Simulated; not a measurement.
# N2Ni4, PBE: a self-consistent calculation at fixed positions

Program: an electronic-structure code (development build), plane waves with its own PAW datasets. The cell is a known structure type with other elements put in, then strained and with its atoms displaced. It was generated, and needn't be a real material.

## Input

Lengths are in Å, energies in eV and positions fractional. Keys for the starting density, mixing and convergence are left out.

```yaml
crystal:
  lattice:
    - [2.63333, -0.052673, 0.011556]
    - [-0.091221, 4.465926, -0.010184]
    - [0.018466, -0.009396, 4.227179]
  atoms:
    - { symbol: "N", position: [0.933834, 0.978285, 0.014816] }
    - { symbol: "N", position: [0.547257, 0.490422, 0.503825] }
    - { symbol: Ni, position: [0.950565, 0.342578, 0.263434], spin: 2, spin_axis: [0.00437, -0.00222, 0.99999] }
    - { symbol: Ni, position: [0.499343, 0.155049, 0.746726], spin: -2, spin_axis: [0.00437, -0.00222, 0.99999] }
    - { symbol: Ni, position: [0.981837, 0.639323, 0.733683], spin: 2, spin_axis: [0.00437, -0.00222, 0.99999] }
    - { symbol: Ni, position: [0.58284, 0.847777, 0.301073], spin: -2, spin_axis: [0.00437, -0.00222, 0.99999] }
kpoints:
  mp_grid: { grid: [7, 4, 4], shift: [0.0, 0.5, 0.5] }
magnetization:
  noncollinear: true
  spin_orbit: false
scf:
  occupations: { method: fermi_dirac, width: 0.0241 }
hamiltonian:
  pseudopotentials: { kind: paw }
  xc: pbe
basis:
  ecutwfc: 420
```

## Result

- Free energy: -24122.2729 eV per cell, -4020.3788 eV per atom (its zero depends on the PAW datasets)
- Energy extrapolated to zero smearing: -24122.2672 eV per cell
- Valence electrons: 82
- k-points at the start of the run: 56
- Spin: spinor wavefunctions, with every site's spin moment under 0.01 μB

Electrons near each atom are the smooth valence density's integral over a sphere (radii in Å: N 1.02, Ni 1.38). The spheres may overlap, only waves up to 11 Å⁻¹ are summed, and the values aren't ionic charges.

| Atom | Electrons |
|---|---|
| N 1 | 5.33 |
| N 2 | 5.72 |
| Ni 3 | 19.20 |
| Ni 4 | 18.86 |
| Ni 5 | 19.28 |
| Ni 6 | 19.29 |

Long-wave Fourier components of the smooth valence density, as its integral over the cell times exp(-iG·r), in electrons:

| h k l | d, Å | Re | Im |
|---|---|---|---|
| 0 1 0 | 4.463 | -0.80 | -0.91 |
| 0 0 1 | 4.227 | -8.08 | 0.48 |
| 0 1 -1 | 3.076 | 5.35 | -1.35 |
| 0 1 1 | 3.063 | 5.64 | -4.18 |
| 1 0 0 | 2.632 | 0.90 | 13.8 |
| 1 -1 0 | 2.308 | -18.2 | -0.72 |
| 1 0 1 | 2.243 | 13.6 | -3.81 |
| 0 2 0 | 2.232 | -9.77 | 0.36 |
| 1 1 0 | 2.228 | -23.6 | 2.20 |
| 1 0 -1 | 2.225 | -1.91 | -0.13 |
| 0 0 2 | 2.114 | -36.7 | 5.18 |
| 1 -1 1 | 2.034 | 36.2 | -4.17 |
| 1 -1 -1 | 2.018 | -32.4 | 1.19 |
| 0 2 -1 | 1.977 | -37.0 | -3.92 |

This state isn't known to be the ground state.
